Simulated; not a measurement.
# KCuSe3, a composed functional: a self-consistent calculation at fixed positions

Program: an electronic-structure code (development build), plane waves with its own PAW datasets. The cell is a known structure type with other elements put in, then strained and with its atoms displaced. It was generated, and needn't be a real material.

## Input

Lengths are in Å, energies in eV and positions fractional. Keys for the starting density, mixing and convergence are left out.

```yaml
crystal:
  lattice:
    - [4.810005, -0.042039, 0.067269]
    - [-0.042039, 4.61633, -0.058695]
    - [0.067269, -0.058695, 4.739149]
  atoms:
    - { symbol: K, position: [0.98312, 0.029457, 0.97332] }
    - { symbol: Cu, position: [0.490598, 0.488625, 0.480483], spin: 1.0 }
    - { symbol: Se, position: [0.499416, 0.450451, 0.01782] }
    - { symbol: Se, position: [0.042086, 0.553861, 0.48515] }
    - { symbol: Se, position: [0.505252, 0.991947, 0.513991] }
kpoints:
  mp_grid: { grid: [2, 2, 2], shift: [0, 0, 0] }
magnetization:
  spin_polarized: true
scf:
  occupations: { method: methfessel_paxton, width: 0.0755 }
hamiltonian:
  pseudopotentials: { kind: paw }
  xc:
    exchange: pbe
    correlation: pbe
    exx: { coeff: 0.389, omega: 0.129 }
basis:
  ecutwfc: 420
```

## Result

The hybrid ran on the mesh above. Its free energy and density were then corrected to a 4×4×4 mesh, by adding the change that a PBE run showed between the two meshes.

- Free energy: -24576.3686 eV per cell, -4915.2737 eV per atom (its zero depends on the PAW datasets)
- Valence electrons: 76
- k-points at the start of the run: 8
- Spin: collinear, with every site's spin moment under 0.01 μB

Electrons near each atom are the smooth valence density's integral over a sphere (radii in Å: K 1.40, Cu 1.40, Se 1.40). The spheres may overlap, only waves up to 11 Å⁻¹ are summed, and the values aren't ionic charges.

| Atom | Electrons |
|---|---|
| K 1 | 7.90 |
| Cu 2 | 19.25 |
| Se 3 | 15.00 |
| Se 4 | 15.00 |
| Se 5 | 14.95 |

Long-wave Fourier components of the smooth valence density, as its integral over the cell times exp(-iG·r), in electrons:

| h k l | d, Å | Re | Im |
|---|---|---|---|
| 1 0 0 | 4.808 | -23.9 | -3.41 |
| 0 0 1 | 4.737 | -23.3 | -2.50 |
| 0 1 0 | 4.615 | -22.0 | -1.42 |
| 1 0 1 | 3.422 | 8.89 | 6.17 |
| 1 -1 0 | 3.358 | 8.43 | -1.99 |
| 0 1 -1 | 3.347 | 8.83 | -13.9 |
| 1 0 -1 | 3.328 | 9.77 | 2.06 |
| 1 1 0 | 3.301 | 10.3 | 11.5 |
| 0 1 1 | 3.265 | 8.59 | -1.78 |
| 1 -1 1 | 2.789 | 19.9 | -3.76 |
| 1 1 1 | 2.710 | 19.9 | -6.72 |
| 1 1 -1 | 2.706 | 17.5 | -2.45 |
| 1 -1 -1 | 2.693 | 20.8 | 0.30 |
| 2 0 0 | 2.404 | 43.0 | -2.80 |

This state isn't known to be the ground state.
